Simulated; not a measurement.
# GeN2S4Ba, a composed functional: a self-consistent calculation at fixed positions

Program: an electronic-structure code (development build), plane waves with its own PAW datasets. The cell is a known structure type with other elements put in, at an estimated volume. It was generated, and needn't be a real material.

## Input

Lengths are in Å, energies in eV and positions fractional. Keys for the starting density, mixing and convergence are left out.

```yaml
crystal:
  lattice:
    - [-3.295087, 3.295087, 3.86888]
    - [3.295087, -3.295087, 3.86888]
    - [3.295087, 3.295087, -3.86888]
  atoms:
    - { symbol: Ge, position: [0.5, 0.5, 0.0] }
    - { symbol: "N", position: [0.75, 0.25, 0.5] }
    - { symbol: "N", position: [0.25, 0.75, 0.5] }
    - { symbol: S, position: [0.5323, 0.5323, 0.3766] }
    - { symbol: S, position: [0.4677, 0.8443, 0.0] }
    - { symbol: S, position: [0.1557, 0.1557, 0.6234] }
    - { symbol: S, position: [0.8443, 0.4677, 0.0] }
    - { symbol: Ba, position: [0.0, 0.0, 0.0] }
kpoints:
  mp_grid: { grid: [2, 2, 3], shift: [0, 0, 0] }
magnetization:
  spin_polarized: false
scf:
  occupations: { method: fermi_dirac }
hamiltonian:
  pseudopotentials: { kind: paw }
  xc: { exchange: pbe, correlation: pbe, exx: { coeff: 0.215 } }
basis:
  ecutwfc: 420
```

## Result

The hybrid ran on the mesh above. Its free energy and density were then corrected to a 4×4×4 mesh, by adding the change that a PBE run showed between the two meshes.

- Free energy: -14620.2897 eV per cell, -1827.5362 eV per atom (its zero depends on the PAW datasets)
- Valence electrons: 58
- k-points at the start of the run: 6
- Spin: not polarised

Electrons near each atom are the smooth valence density's integral over a sphere (radii in Å: Ge 1.40, N 1.02, S 1.32, Ba 1.40). The spheres may overlap, only waves up to 11 Å⁻¹ are summed, and the values aren't ionic charges.

| Atom | Electrons |
|---|---|
| Ge 1 | 13.84 |
| N 2 | 4.17 |
| N 3 | 4.17 |
| S 4 | 5.29 |
| S 5 | 5.30 |
| S 6 | 5.29 |
| S 7 | 5.30 |
| Ba 8 | 7.35 |

Long-wave Fourier components of the smooth valence density, as its integral over the cell times exp(-iG·r), in electrons:

| h k l | d, Å | Re | Im |
|---|---|---|---|
| 0 1 0 | 5.017 | -9.14 | 0.01 |
| 0 1 -1 | 5.017 | -9.14 | 0.01 |
| 1 0 0 | 5.017 | -9.14 | 0.01 |
| 1 0 -1 | 5.017 | -9.14 | 0.01 |
| 0 0 1 | 4.660 | 11.5 | 0.00 |
| 1 -1 0 | 4.660 | 11.5 | 0.00 |
| 1 1 -1 | 3.869 | 2.77 | -0.01 |
| 1 -1 1 | 3.295 | 12.6 | 0.00 |
| 1 -1 -1 | 3.295 | 12.6 | 0.00 |
| 1 1 0 | 2.977 | 18.5 | -8.10 |
| 0 2 -1 | 2.977 | 18.5 | 8.11 |
| 1 1 -2 | 2.977 | 18.5 | -8.10 |
| 2 0 -1 | 2.977 | 18.5 | 8.11 |
| 0 1 1 | 2.754 | -4.98 | 4.85 |

This state isn't known to be the ground state.
